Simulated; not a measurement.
# Li2Be2O6Ga2Pt2Mn2, a composed functional: a self-consistent calculation at fixed positions

Program: an electronic-structure code (development build), plane waves with its own PAW datasets. The cell is a stack of two films. It was generated, and needn't be a real material.

## Input

Lengths are in Å, energies in eV and positions fractional. Keys for the starting density, mixing and convergence are left out.

```yaml
crystal:
  lattice:
    - [4.556457, -0.024074, 0.017357]
    - [-2.257377, -3.935086, 0.028257]
    - [0.043636, -0.107221, 11.491124]
  atoms:
    - { symbol: Li, position: [0.183273, 0.614225, 0.187166] }
    - { symbol: Li, position: [0.935405, 0.996161, 0.416041] }
    - { symbol: Be, position: [0.918794, 0.991213, 0.059494] }
    - { symbol: Be, position: [0.567839, 0.334152, 0.303683] }
    - { symbol: O, position: [0.879879, 0.428667, 0.069921] }
    - { symbol: O, position: [0.400202, 0.04253, 0.055218] }
    - { symbol: O, position: [0.407359, 0.429095, 0.058547] }
    - { symbol: O, position: [0.521817, 0.734846, 0.296262] }
    - { symbol: O, position: [0.07989, 0.326478, 0.309623] }
    - { symbol: O, position: [0.095669, 0.82624, 0.292393] }
    - { symbol: Ga, position: [0.296826, 0.921447, 0.908466] }
    - { symbol: Ga, position: [0.965718, 0.233373, 0.667598] }
    - { symbol: Pt, position: [0.240765, 0.943697, 0.660728] }
    - { symbol: Pt, position: [0.901963, 0.271615, 0.900431] }
    - { symbol: Mn, position: [0.584577, 0.578056, 0.576671] }
    - { symbol: Mn, position: [0.604709, 0.603036, 0.797642] }
kpoints:
  mp_grid: { grid: [5, 5, 2], shift: [0.5, 0.5, 0.0] }
magnetization:
  spin_polarized: false
scf:
  occupations: { method: gaussian, width: 0.0177 }
  lower_state_search: "off"
hamiltonian:
  pseudopotentials: { kind: paw }
  xc: { exchange: pbe, correlation: none }
basis:
  ecutwfc: 420
```

## Result

- Free energy: -43930.8784 eV per cell, -2745.6799 eV per atom (its zero depends on the PAW datasets)
- Energy extrapolated to zero smearing: -43930.8769 eV per cell
- Valence electrons: 138
- k-points at the start of the run: 26
- Spin: not polarised

Electrons near each atom are the smooth valence density's integral over a sphere (radii in Å: Li 1.40, Be 1.31, O 0.95, Ga 1.40, Pt 1.40, Mn 1.40). The spheres may overlap, only waves up to 11 Å⁻¹ are summed, and the values aren't ionic charges.

| Atom | Electrons |
|---|---|
| Li 1 | 5.11 |
| Li 2 | 3.67 |
| Be 3 | 1.60 |
| Be 4 | 1.24 |
| O 5 | 5.53 |
| O 6 | 5.60 |
| O 7 | 5.40 |
| O 8 | 5.41 |
| O 9 | 5.44 |
| O 10 | 5.45 |
| Ga 11 | 12.69 |
| Ga 12 | 12.34 |
| Pt 13 | 16.99 |
| Pt 14 | 17.15 |
| Mn 15 | 14.18 |
| Mn 16 | 14.16 |

Long-wave Fourier components of the smooth valence density, as its integral over the cell times exp(-iG·r), in electrons:

| h k l | d, Å | Re | Im |
|---|---|---|---|
| 0 0 1 | 11.489 | 11.2 | 33.4 |
| 0 0 2 | 5.745 | -8.84 | -3.69 |
| 1 0 0 | 3.964 | 1.17 | -7.34 |
| 0 1 0 | 3.946 | -2.94 | -0.71 |
| 1 -1 0 | 3.928 | 0.96 | 0.96 |
| 0 0 3 | 3.830 | 23.9 | 21.8 |
| 1 0 1 | 3.766 | -4.71 | -4.58 |
| 0 1 1 | 3.754 | 4.55 | -7.83 |
| 1 0 -1 | 3.729 | 6.37 | 1.93 |
| 1 -1 -1 | 3.720 | -25.9 | -6.96 |
| 1 -1 1 | 3.714 | -18.0 | 2.33 |
| 0 1 -1 | 3.711 | -3.81 | -15.9 |
| 1 0 2 | 3.287 | -12.9 | 9.13 |
| 0 1 2 | 3.281 | -1.60 | -6.51 |

This state isn't known to be the ground state.
